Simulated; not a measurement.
# Os2Ga4, PBE: a self-consistent calculation at fixed positions

Program: an electronic-structure code (development build), plane waves with its own PAW datasets. The cell is strained, with displaced atoms. It was generated, and needn't be a real material.

## Input

Lengths are in Å, energies in eV and positions fractional. Keys for the starting density, mixing and convergence are left out.

```yaml
crystal:
  lattice:
    - [-0.02355, 2.388944, 4.425884]
    - [-0.003002, -4.731996, -0.024869]
    - [4.145639, 2.368608, -0.01117]
  atoms:
    - { symbol: Os, position: [0.94894, 0.983804, 0.946524], spin: 2, spin_axis: [0.13651, 0.58916, 0.7964] }
    - { symbol: Os, position: [0.477472, 0.249482, 0.518996], spin: 2, spin_axis: [-0.6106, -0.25116, 0.75106] }
    - { symbol: Ga, position: [0.005329, 0.40096, 0.697074] }
    - { symbol: Ga, position: [0.011937, 0.745432, 0.390145] }
    - { symbol: Ga, position: [0.483835, 0.863977, 0.84227] }
    - { symbol: Ga, position: [0.565975, 0.645913, 0.18429] }
kpoints:
  mp_grid: { grid: [4, 5, 4], shift: [0.5, 0.5, 0.0] }
magnetization:
  noncollinear: true
  spin_orbit: false
scf:
  occupations: { method: fermi_dirac }
hamiltonian:
  pseudopotentials: { kind: paw }
  xc: pbe
basis:
  ecutwfc: 420
```

## Result

- Free energy: -37898.9485 eV per cell, -6316.4914 eV per atom (its zero depends on the PAW datasets)
- Energy extrapolated to zero smearing: -37898.9377 eV per cell
- Valence electrons: 84
- k-points at the start of the run: 40
- Spin: spinor wavefunctions, with every site's spin moment under 0.01 μB

Electrons near each atom are the smooth valence density's integral over a sphere (radii in Å: Os 1.40, Ga 1.40). The spheres may overlap, only waves up to 11 Å⁻¹ are summed, and the values aren't ionic charges.

| Atom | Electrons |
|---|---|
| Os 1 | 15.19 |
| Os 2 | 14.97 |
| Ga 3 | 12.51 |
| Ga 4 | 12.76 |
| Ga 5 | 12.78 |
| Ga 6 | 12.53 |

Long-wave Fourier components of the smooth valence density, as its integral over the cell times exp(-iG·r), in electrons:

| h k l | d, Å | Re | Im |
|---|---|---|---|
| 1 0 0 | 4.413 | 0.44 | 4.22 |
| 0 0 1 | 4.144 | -2.13 | 7.75 |
| 1 -1 0 | 3.745 | 4.74 | -0.64 |
| 1 -1 1 | 3.732 | -1.47 | 7.16 |
| 0 1 -1 | 3.722 | 0.47 | 6.27 |
| 0 1 0 | 3.703 | 3.00 | 9.97 |
| 1 0 -1 | 3.038 | -4.11 | 1.01 |
| 1 0 1 | 3.004 | 2.06 | 10.4 |
| 2 -1 0 | 2.409 | -5.12 | 1.99 |
| 2 -1 1 | 2.397 | 2.52 | 7.64 |
| 1 1 -1 | 2.389 | 1.27 | -5.30 |
| 1 1 0 | 2.375 | -3.64 | -0.94 |
| 1 -2 1 | 2.366 | -1.57 | 14.1 |
| 1 -1 -1 | 2.311 | 17.4 | 30.5 |

This state isn't known to be the ground state.
